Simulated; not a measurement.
# Tl2Si2W, BLYP: a self-consistent calculation at fixed positions

Program: an electronic-structure code (development build), plane waves with its own PAW datasets. The cell is a known structure type with other elements put in, at an estimated volume. It was generated, and needn't be a real material.

## Input

Lengths are in Å, energies in eV and positions fractional. Keys for the starting density, mixing and convergence are left out.

```yaml
crystal:
  lattice:
    - [0.0, 4.401856, 0.0]
    - [4.401856, 0.0, 0.0]
    - [2.200928, 2.200928, -5.294533]
  atoms:
    - { symbol: Tl, position: [0.75, 0.25, 0.5] }
    - { symbol: Tl, position: [0.25, 0.75, 0.5] }
    - { symbol: Si, position: [0.375, 0.375, 0.25] }
    - { symbol: Si, position: [0.625, 0.625, 0.75] }
    - { symbol: W, position: [0.0, 0.0, 0.0] }
kpoints:
  mp_grid: { grid: [5, 5, 4], shift: [0.0, 0.0, 0.0] }
magnetization:
  spin_polarized: false
scf:
  occupations: { method: tetrahedron }
  lower_state_search: "off"
hamiltonian:
  pseudopotentials: { kind: paw }
  xc: blyp
basis:
  ecutwfc: 420
```

## Result

- Free energy: -34621.3376 eV per cell, -6924.2675 eV per atom (its zero depends on the PAW datasets)
- Valence electrons: 48
- k-points at the start of the run: 33
- Spin: not polarised

Electrons near each atom are the smooth valence density's integral over a sphere (radii in Å: Tl 1.40, Si 1.40, W 1.40). The spheres may overlap, only waves up to 11 Å⁻¹ are summed, and the values aren't ionic charges.

| Atom | Electrons |
|---|---|
| Tl 1 | 11.67 |
| Tl 2 | 11.67 |
| Si 3 | 3.41 |
| Si 4 | 3.41 |
| W 5 | 11.93 |

Long-wave Fourier components of the smooth valence density, as its integral over the cell times exp(-iG·r), in electrons:

| h k l | d, Å | Re | Im |
|---|---|---|---|
| 0 0 1 | 5.295 | -9.54 | 0.00 |
| 0 1 0 | 4.065 | 6.76 | 0.00 |
| 0 1 1 | 4.065 | 6.76 | 0.00 |
| 1 0 0 | 4.065 | 6.76 | 0.00 |
| 1 0 1 | 4.065 | 6.76 | 0.00 |
| 1 1 1 | 3.113 | -4.41 | 0.00 |
| 1 -1 0 | 3.113 | -4.41 | 0.00 |
| 0 1 2 | 2.754 | 7.71 | 0.00 |
| 0 1 -1 | 2.754 | 7.70 | 0.00 |
| 1 0 2 | 2.754 | 7.71 | 0.00 |
| 1 0 -1 | 2.754 | 7.70 | 0.00 |
| 1 1 0 | 2.683 | 18.4 | 0.00 |
| 1 1 2 | 2.683 | 18.4 | 0.00 |
| 1 -1 1 | 2.683 | 18.4 | 0.00 |

This state isn't known to be the ground state.
